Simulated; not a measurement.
# Sb2Te4Ni4, a composed functional: a self-consistent calculation at fixed positions

Program: an electronic-structure code (development build), plane waves with its own PAW datasets. The cell matches entry 1533053 of the Crystallography Open Database, at 1.014 times its volume per atom.

## Input

Lengths are in Å, energies in eV and positions fractional. Keys for the starting density, mixing and convergence are left out.

```yaml
crystal:
  lattice:
    - [3.92094, 0.0, 0.0]
    - [-1.96047, 3.395637, 0.0]
    - [0.0, 0.0, 15.705863]
  atoms:
    - { symbol: Sb, position: [0.3333, 0.6667, 0.25] }
    - { symbol: Sb, position: [0.6666, 0.3333, 0.75] }
    - { symbol: Te, position: [0.3333, 0.6667, 0.58729] }
    - { symbol: Te, position: [0.6666, 0.3333, 0.08729] }
    - { symbol: Te, position: [0.3333, 0.6667, 0.91271] }
    - { symbol: Te, position: [0.6667, 0.3334, 0.41271] }
    - { symbol: Ni, position: [0.0, 0.0, 0.1658] }
    - { symbol: Ni, position: [0.0, 0.0, 0.6658] }
    - { symbol: Ni, position: [0.0, 0.0, 0.3342] }
    - { symbol: Ni, position: [0.0, 0.0, 0.8342] }
kpoints:
  mp_grid: { grid: [3, 3, 1], shift: [0, 0, 0] }
magnetization:
  spin_polarized: false
scf:
  occupations: { method: fermi_dirac, width: 0.0236 }
hamiltonian:
  pseudopotentials: { kind: paw }
  xc:
    exchange: pbe
    correlation: pbe
    exx: { coeff: 0.401, omega: 0.139 }
basis:
  ecutwfc: 420
```

## Result

The hybrid ran on the mesh above. Its free energy and density were then corrected to a 5×5×2 mesh, by adding the change that a PBE run showed between the two meshes.

- Free energy: -64280.2988 eV per cell, -6428.0299 eV per atom (its zero depends on the PAW datasets)
- Valence electrons: 166
- k-points at the start of the run: 5
- Spin: not polarised

Electrons near each atom are the smooth valence density's integral over a sphere (radii in Å: Sb 1.40, Te 1.40, Ni 1.38). The spheres may overlap, only waves up to 11 Å⁻¹ are summed, and the values aren't ionic charges.

| Atom | Electrons |
|---|---|
| Sb 1 | 13.14 |
| Sb 2 | 13.14 |
| Te 3 | 14.08 |
| Te 4 | 14.09 |
| Te 5 | 14.09 |
| Te 6 | 14.08 |
| Ni 7 | 17.92 |
| Ni 8 | 17.92 |
| Ni 9 | 17.92 |
| Ni 10 | 17.92 |

Long-wave Fourier components of the smooth valence density, as its integral over the cell times exp(-iG·r), in electrons:

| h k l | d, Å | Re | Im |
|---|---|---|---|
| 0 0 2 | 7.853 | -34.3 | 0.00 |
| 0 0 4 | 3.926 | -36.8 | 0.00 |
| 0 1 0 | 3.396 | 27.6 | 0.00 |
| 1 0 0 | 3.396 | 27.5 | -0.01 |
| 1 -1 0 | 3.396 | 27.5 | -0.01 |
| 0 1 1 | 3.319 | -1.83 | 0.00 |
| 0 1 -1 | 3.319 | 1.84 | -0.01 |
| 1 0 1 | 3.319 | 1.83 | -0.01 |
| 1 0 -1 | 3.319 | -1.84 | 0.00 |
| 1 -1 1 | 3.319 | -1.83 | 0.00 |
| 1 -1 -1 | 3.319 | 1.83 | 0.00 |
| 0 1 2 | 3.117 | -27.1 | 0.00 |
| 0 1 -2 | 3.117 | -27.1 | 0.01 |
| 1 0 2 | 3.117 | -27.1 | 0.01 |

This state isn't known to be the ground state.
